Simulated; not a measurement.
# Ta4Se8Sn4, a composed functional: a self-consistent calculation at fixed positions

Program: an electronic-structure code (development build), plane waves with its own PAW datasets. The cell is a slab in vacuum. It was generated, and needn't be a real material.

## Input

Lengths are in Å, energies in eV and positions fractional. Keys for the starting density, mixing and convergence are left out.

```yaml
crystal:
  lattice:
    - [17.644227, 0.0, 0.0]
    - [0.087296, -3.411951, 0.0]
    - [0.0, 0.0, 21.98232286]
  atoms:
    - { symbol: Ta, position: [0.250933, 0.541175, 0.43314836] }
    - { symbol: Ta, position: [0.261831, 0.127029, 0.57077323] }
    - { symbol: Ta, position: [0.750658, 0.080596, 0.48177381] }
    - { symbol: Ta, position: [0.751646, 0.569555, 0.61332567] }
    - { symbol: Se, position: [0.159373, 0.118426, 0.38905822] }
    - { symbol: Se, position: [0.169022, 0.565202, 0.51870889] }
    - { symbol: Se, position: [0.653918, 0.072601, 0.39361213] }
    - { symbol: Se, position: [0.664109, 0.582944, 0.52037508] }
    - { symbol: Se, position: [0.345249, 0.056847, 0.39467305] }
    - { symbol: Se, position: [0.34264, 0.628638, 0.52432118] }
    - { symbol: Se, position: [0.831145, 0.095748, 0.38667433] }
    - { symbol: Se, position: [0.838549, 0.5747, 0.52855131] }
    - { symbol: Sn, position: [0.006077, 0.109088, 0.39516927] }
    - { symbol: Sn, position: [0.000399, 0.589384, 0.52996474] }
    - { symbol: Sn, position: [0.505267, 0.080823, 0.39016056] }
    - { symbol: Sn, position: [0.497474, 0.567144, 0.52764256] }
kpoints:
  mp_grid: { grid: [1, 5, 1], shift: [0.5, 0.5, 0.0] }
magnetization:
  spin_polarized: false
scf:
  occupations: { method: cold, width: 0.0849 }
  lower_state_search: "off"
hamiltonian:
  pseudopotentials: { kind: paw }
  xc: { exchange: rpw86, correlation: lda }
efield:
  axis: 3
  dipole_correction: true
basis:
  ecutwfc: 420
```

## Result

- Free energy: -109204.8535 eV per cell, -6825.3033 eV per atom (its zero depends on the PAW datasets)
- Energy extrapolated to zero smearing: -109204.8550 eV per cell
- Valence electrons: 236
- k-points at the start of the run: 3
- Spin: not polarised

Electrons near each atom are the smooth valence density's integral over a sphere (radii in Å: Ta 1.40, Se 1.40, Sn 1.40). The spheres may overlap, only waves up to 11 Å⁻¹ are summed, and the values aren't ionic charges.

| Atom | Electrons |
|---|---|
| Ta 1 | 11.46 |
| Ta 2 | 11.26 |
| Ta 3 | 11.51 |
| Ta 4 | 11.03 |
| Se 5 | 15.26 |
| Se 6 | 15.40 |
| Se 7 | 15.00 |
| Se 8 | 15.43 |
| Se 9 | 15.24 |
| Se 10 | 15.46 |
| Se 11 | 14.89 |
| Se 12 | 15.43 |
| Sn 13 | 12.11 |
| Sn 14 | 12.10 |
| Sn 15 | 12.15 |
| Sn 16 | 12.13 |

Long-wave Fourier components of the smooth valence density, as the integral over the cell of the density times exp(-iG·r), in electrons:

| h k l | d, Å | Re | Im |
|---|---|---|---|
| 0 0 1 | 21.982 | -206 | -36.2 |
| 1 0 0 | 17.639 | -3.24 | 0.13 |
| 1 0 1 | 13.757 | -3.41 | 1.82 |
| 1 0 -1 | 13.757 | 9.36 | 0.24 |
| 0 0 2 | 10.991 | 132 | 49.8 |
| 1 0 2 | 9.328 | 6.85 | -4.50 |
| 1 0 -2 | 9.328 | -11.4 | -1.77 |
| 2 0 0 | 8.819 | -48.7 | 1.10 |
| 2 0 1 | 8.185 | 39.3 | -6.80 |
| 2 0 -1 | 8.185 | 46.9 | 4.44 |
| 0 0 3 | 7.327 | -47.4 | -31.1 |
| 2 0 2 | 6.879 | -22.5 | 8.76 |
| 2 0 -2 | 6.879 | -35.5 | -6.12 |
| 1 0 3 | 6.767 | -5.57 | 4.84 |

This state isn't known to be the ground state.
